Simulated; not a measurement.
# Na2Fe2F5, a composed functional: a self-consistent calculation at fixed positions

Program: an electronic-structure code (development build), plane waves with its own PAW datasets. The cell is a crystal's, with a point defect. It was generated, and needn't be a real material.

## Input

Lengths are in Å, energies in eV and positions fractional. Keys for the starting density, mixing and convergence are left out.

```yaml
crystal:
  lattice:
    - [3.231997, 0.026072, -0.017511]
    - [1.573586, -5.040624, 0.054186]
    - [0.041626, 0.091974, -7.369052]
  atoms:
    - { symbol: Na, position: [0.748765, 0.506039, 0.76704] }
    - { symbol: Na, position: [0.210512, 0.473869, 0.234262] }
    - { symbol: Fe, position: [0.995177, 0.018394, 0.021574] }
    - { symbol: Fe, position: [0.94664, 0.970585, 0.492837] }
    - { symbol: F, position: [0.079563, 0.846512, 0.763177] }
    - { symbol: F, position: [0.986909, 0.185306, 0.237655] }
    - { symbol: F, position: [0.596301, 0.70935, 0.078097] }
    - { symbol: F, position: [0.318756, 0.251325, 0.941261] }
    - { symbol: F, position: [0.626651, 0.752386, 0.453416] }
kpoints:
  mp_grid: { grid: [6, 4, 3], shift: [0.0, 0.0, 0.5] }
magnetization:
  spin_polarized: false
scf:
  occupations: { method: fermi_dirac, width: 0.0231 }
  lower_state_search: "off"
hamiltonian:
  pseudopotentials: { kind: paw }
  xc: { exchange: { slater: 0.25, rpw86: 0.75 }, correlation: pbesol }
basis:
  ecutwfc: 420
```

## Result

- Free energy: -15982.6872 eV per cell, -1775.8541 eV per atom (its zero depends on the PAW datasets)
- Energy extrapolated to zero smearing: -15982.6720 eV per cell
- Valence electrons: 85
- k-points at the start of the run: 38
- Spin: not polarised

Electrons near each atom are the smooth valence density's integral over a sphere (radii in Å: Na 1.40, Fe 1.40, F 0.96). The spheres may overlap, only waves up to 11 Å⁻¹ are summed, and the values aren't ionic charges.

| Atom | Electrons |
|---|---|
| Na 1 | 8.29 |
| Na 2 | 8.73 |
| Fe 3 | 15.87 |
| Fe 4 | 15.68 |
| F 5 | 6.67 |
| F 6 | 6.77 |
| F 7 | 6.65 |
| F 8 | 6.69 |
| F 9 | 6.72 |

Long-wave Fourier components of the smooth valence density, as its integral over the cell times exp(-iG·r), in electrons:

| h k l | d, Å | Re | Im |
|---|---|---|---|
| 0 0 1 | 7.367 | 8.47 | -5.37 |
| 0 1 0 | 5.052 | 16.6 | 5.62 |
| 0 1 -1 | 4.215 | 2.86 | -9.81 |
| 0 1 1 | 4.119 | -8.08 | -10.9 |
| 0 0 2 | 3.683 | 11.4 | 0.27 |
| 1 0 0 | 3.093 | 23.7 | 4.28 |
| 1 1 0 | 3.063 | 15.2 | -4.88 |
| 0 1 -2 | 3.012 | 26.3 | 6.37 |
| 0 1 2 | 2.942 | 31.3 | 4.72 |
| 1 0 1 | 2.870 | -6.27 | -10.9 |
| 1 0 -1 | 2.833 | 4.44 | -6.98 |
| 1 1 1 | 2.831 | 0.42 | -2.60 |
| 1 1 -1 | 2.826 | -2.09 | -8.50 |
| 0 2 0 | 2.526 | 12.2 | 1.61 |

This state isn't known to be the ground state.
